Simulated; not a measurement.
# LuCd2O4, a composed functional: a self-consistent calculation at fixed positions

Program: an electronic-structure code (development build), plane waves with its own PAW datasets. The cell is a known structure type with other elements put in, at an estimated volume. It was generated, and needn't be a real material.

## Input

Lengths are in Å, energies in eV and positions fractional. Keys for the starting density, mixing and convergence are left out.

```yaml
crystal:
  lattice:
    - [3.771258, 0.0, 0.0]
    - [-1.885629, 3.266008, 0.0]
    - [0.0, -2.177335, 9.236512]
  atoms:
    - { symbol: Lu, position: [0.0, 0.0, 0.0] }
    - { symbol: Cd, position: [0.21518, 0.43036, 0.64554] }
    - { symbol: Cd, position: [0.78482, 0.56964, 0.35446] }
    - { symbol: O, position: [0.1281, 0.2562, 0.3843] }
    - { symbol: O, position: [0.8719, 0.7438, 0.6157] }
    - { symbol: O, position: [0.2926, 0.5852, 0.8778] }
    - { symbol: O, position: [0.7074, 0.4148, 0.1222] }
kpoints:
  mp_grid: { grid: [4, 4, 1], shift: [0, 0, 0] }
magnetization:
  spin_polarized: false
scf:
  occupations: { method: gaussian, width: 0.0146 }
hamiltonian:
  pseudopotentials: { kind: paw }
  xc: { exchange: pbe, correlation: pbe, exx: { coeff: 0.163 } }
basis:
  ecutwfc: 420
```

## Result

The hybrid ran on the mesh above. Its free energy and density were then corrected to a 6×6×2 mesh, by adding the change that a PBE run showed between the two meshes.

- Free energy: -33513.6058 eV per cell, -4787.6580 eV per atom (its zero depends on the PAW datasets)
- Valence electrons: 89
- k-points at the start of the run: 7
- Spin: not polarised

Electrons near each atom are the smooth valence density's integral over a sphere (radii in Å: Lu 1.40, Cd 1.40, O 0.95). The spheres may overlap, only waves up to 11 Å⁻¹ are summed, and the values aren't ionic charges.

| Atom | Electrons |
|---|---|
| Lu 1 | 22.60 |
| Cd 2 | 18.81 |
| Cd 3 | 18.81 |
| O 4 | 5.57 |
| O 5 | 5.57 |
| O 6 | 5.61 |
| O 7 | 5.61 |

Long-wave Fourier components of the smooth valence density, as its integral over the cell times exp(-iG·r), in electrons:

| h k l | d, Å | Re | Im |
|---|---|---|---|
| 0 0 1 | 9.236 | 0.14 | 0.00 |
| 0 0 2 | 4.618 | 13.8 | 0.00 |
| 0 1 -1 | 3.244 | 28.0 | 0.00 |
| 1 0 0 | 3.244 | 28.0 | 0.00 |
| 1 -1 0 | 3.244 | 28.0 | 0.00 |
| 0 1 0 | 3.179 | -16.1 | 0.00 |
| 1 0 -1 | 3.179 | -16.1 | 0.00 |
| 1 -1 1 | 3.179 | -16.1 | 0.00 |
| 0 0 3 | 3.079 | 41.8 | 0.00 |
| 0 1 -2 | 2.954 | 29.5 | 0.00 |
| 1 0 1 | 2.954 | 29.5 | 0.00 |
| 1 -1 -1 | 2.954 | 29.5 | 0.00 |
| 0 1 1 | 2.814 | 25.5 | 0.00 |
| 1 0 -2 | 2.814 | 25.5 | 0.00 |

This state isn't known to be the ground state.
